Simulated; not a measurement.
# Cr8C4, PBE: a self-consistent calculation at fixed positions

Program: an electronic-structure code (development build), plane waves with its own PAW datasets. The cell is a known structure type with other elements put in, then strained and with its atoms displaced. It was generated, and needn't be a real material.

## Input

Lengths are in Å, energies in eV and positions fractional. Keys for the starting density, mixing and convergence are left out.

```yaml
crystal:
  lattice:
    - [4.500527, -0.062287, -0.062501]
    - [-2.304206, 3.874708, 0.047986]
    - [-0.102311, 0.031633, 7.349396]
  atoms:
    - { symbol: Cr, position: [0.867478, 0.677505, 0.235964] }
    - { symbol: Cr, position: [0.190896, 0.868007, 0.775745] }
    - { symbol: Cr, position: [0.31181, 0.176492, 0.23577] }
    - { symbol: Cr, position: [0.163604, 0.343458, 0.749835] }
    - { symbol: Cr, position: [0.833871, 0.188047, 0.2494] }
    - { symbol: Cr, position: [0.696531, 0.859839, 0.749405] }
    - { symbol: C, position: [0.361988, 0.680555, 0.073887] }
    - { symbol: C, position: [0.686253, 0.350227, 0.555604] }
    - { symbol: C, position: [0.313181, 0.648413, 0.455462] }
    - { symbol: C, position: [0.693783, 0.348382, 0.945184] }
    - { symbol: Cr, position: [0.984415, 0.004985, 0.004734] }
    - { symbol: Cr, position: [0.040632, 0.021973, 0.50062] }
kpoints:
  mp_grid: { grid: [5, 5, 3], shift: [0.0, 0.0, 0.0] }
magnetization:
  spin_polarized: false
scf:
  occupations: { method: fermi_dirac }
  lower_state_search: "off"
hamiltonian:
  pseudopotentials: { kind: paw }
  xc: pbe
basis:
  ecutwfc: 420
```

## Result

- Free energy: -28003.1071 eV per cell, -2333.5923 eV per atom (its zero depends on the PAW datasets)
- Energy extrapolated to zero smearing: -28002.9219 eV per cell
- Valence electrons: 128
- k-points at the start of the run: 38
- Spin: not polarised

Electrons near each atom are the smooth valence density's integral over a sphere (radii in Å: Cr 1.40, C 1.06). The spheres may overlap, only waves up to 11 Å⁻¹ are summed, and the values aren't ionic charges.

| Atom | Electrons |
|---|---|
| Cr 1 | 14.58 |
| Cr 2 | 14.31 |
| Cr 3 | 14.66 |
| Cr 4 | 14.45 |
| Cr 5 | 14.34 |
| Cr 6 | 14.49 |
| C 7 | 3.33 |
| C 8 | 3.26 |
| C 9 | 3.27 |
| C 10 | 3.33 |
| Cr 11 | 14.78 |
| Cr 12 | 14.21 |

Long-wave Fourier components of the smooth valence density, as its integral over the cell times exp(-iG·r), in electrons:

| h k l | d, Å | Re | Im |
|---|---|---|---|
| 0 0 1 | 7.347 | 4.14 | -0.57 |
| 1 -1 0 | 3.930 | 26.1 | 0.09 |
| 0 1 0 | 3.842 | 27.9 | -4.27 |
| 1 0 0 | 3.836 | 30.9 | -2.98 |
| 0 0 2 | 3.674 | -33.4 | -2.05 |
| 1 -1 -1 | 3.507 | 15.2 | -1.09 |
| 1 0 -1 | 3.428 | -11.5 | 4.90 |
| 1 -1 1 | 3.425 | -14.4 | 0.12 |
| 0 1 1 | 3.416 | -11.4 | 5.69 |
| 0 1 -1 | 3.394 | 14.8 | -1.04 |
| 1 0 1 | 3.373 | 13.0 | -0.02 |
| 1 -1 -2 | 2.722 | 5.49 | 3.04 |
| 1 0 -2 | 2.679 | 0.61 | -0.58 |
| 0 1 2 | 2.666 | 2.69 | 2.27 |

This state isn't known to be the ground state.
